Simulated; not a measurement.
# B2Fe2Ho, PBE: a self-consistent calculation at fixed positions

Program: an electronic-structure code (development build), plane waves with its own PAW datasets. The cell matches entry 1510689 of the Crystallography Open Database, at 0.990 times its volume per atom.

## Input

Lengths are in Å, energies in eV and positions fractional. Keys for the starting density, mixing and convergence are left out.

```yaml
crystal:
  lattice:
    - [-1.75774769, 1.75774769, 4.69712843]
    - [1.75774769, -1.75774769, 4.69712843]
    - [1.75774769, 1.75774769, -4.69712843]
  atoms:
    - { symbol: B, position: [0.375, 0.375, 0.0] }
    - { symbol: B, position: [0.625, 0.625, 0.0] }
    - { symbol: Fe, position: [0.75, 0.25, 0.5], spin: 4.0 }
    - { symbol: Fe, position: [0.25, 0.75, 0.5], spin: -4.0 }
    - { symbol: Ho, position: [0.0, 0.0, 0.0], spin: 4.0 }
kpoints:
  mp_grid: { grid: [6, 6, 7], shift: [0.5, 0.5, 0.0] }
magnetization:
  spin_polarized: true
scf:
  occupations: { method: methfessel_paxton, width: 0.1596 }
hamiltonian:
  pseudopotentials: { kind: paw }
  xc: pbe
basis:
  ecutwfc: 420
```

## Result

- Free energy: -20593.9098 eV per cell, -4118.7820 eV per atom (its zero depends on the PAW datasets)
- Energy extrapolated to zero smearing: -20593.9095 eV per cell
- Valence electrons: 59
- k-points at the start of the run: 126 (the crystal's symmetry wasn't imposed)
- Spin: collinear
- Total spin moment of the cell: about 6.3 μB

Electrons near each atom are the smooth valence density's integral over a sphere (radii in Å: B 1.15, Fe 1.40, Ho 1.40). The spheres may overlap, only waves up to 11 Å⁻¹ are summed, and the values aren't ionic charges. The spin moments are the program's own, from other spheres that don't overlap.

| Atom | Electrons | Spin moment, μB |
|---|---|---|
| B 1 | 2.94 | -0.08 |
| B 2 | 2.94 | -0.08 |
| Fe 3 | 16.37 | 1.32 |
| Fe 4 | 16.37 | 1.32 |
| Ho 5 | 19.01 | 3.77 |

Long-wave Fourier components of the smooth valence density, as its integral over the cell times exp(-iG·r), in electrons:

| h k l | d, Å | Re | Im |
|---|---|---|---|
| 1 1 -1 | 4.697 | -10.6 | 0.00 |
| 0 1 0 | 3.292 | 12.1 | 0.00 |
| 0 1 -1 | 3.292 | 12.1 | 0.00 |
| 1 0 0 | 3.292 | 12.1 | 0.00 |
| 1 0 -1 | 3.292 | 12.1 | 0.00 |
| 0 0 1 | 2.486 | -6.66 | 0.00 |
| 1 -1 0 | 2.486 | -6.65 | 0.00 |
| 2 2 -2 | 2.349 | 28.5 | 0.00 |
| 1 2 -2 | 2.338 | 12.2 | 0.00 |
| 1 2 -1 | 2.338 | 12.2 | 0.00 |
| 2 1 -2 | 2.338 | 12.2 | 0.00 |
| 2 1 -1 | 2.338 | 12.2 | 0.00 |
| 0 2 -1 | 2.197 | 28.5 | 0.00 |
| 1 1 0 | 2.197 | 28.5 | 0.00 |

This state isn't known to be the ground state. An open f shell has many self-consistent states, and a run often ends in a higher one.
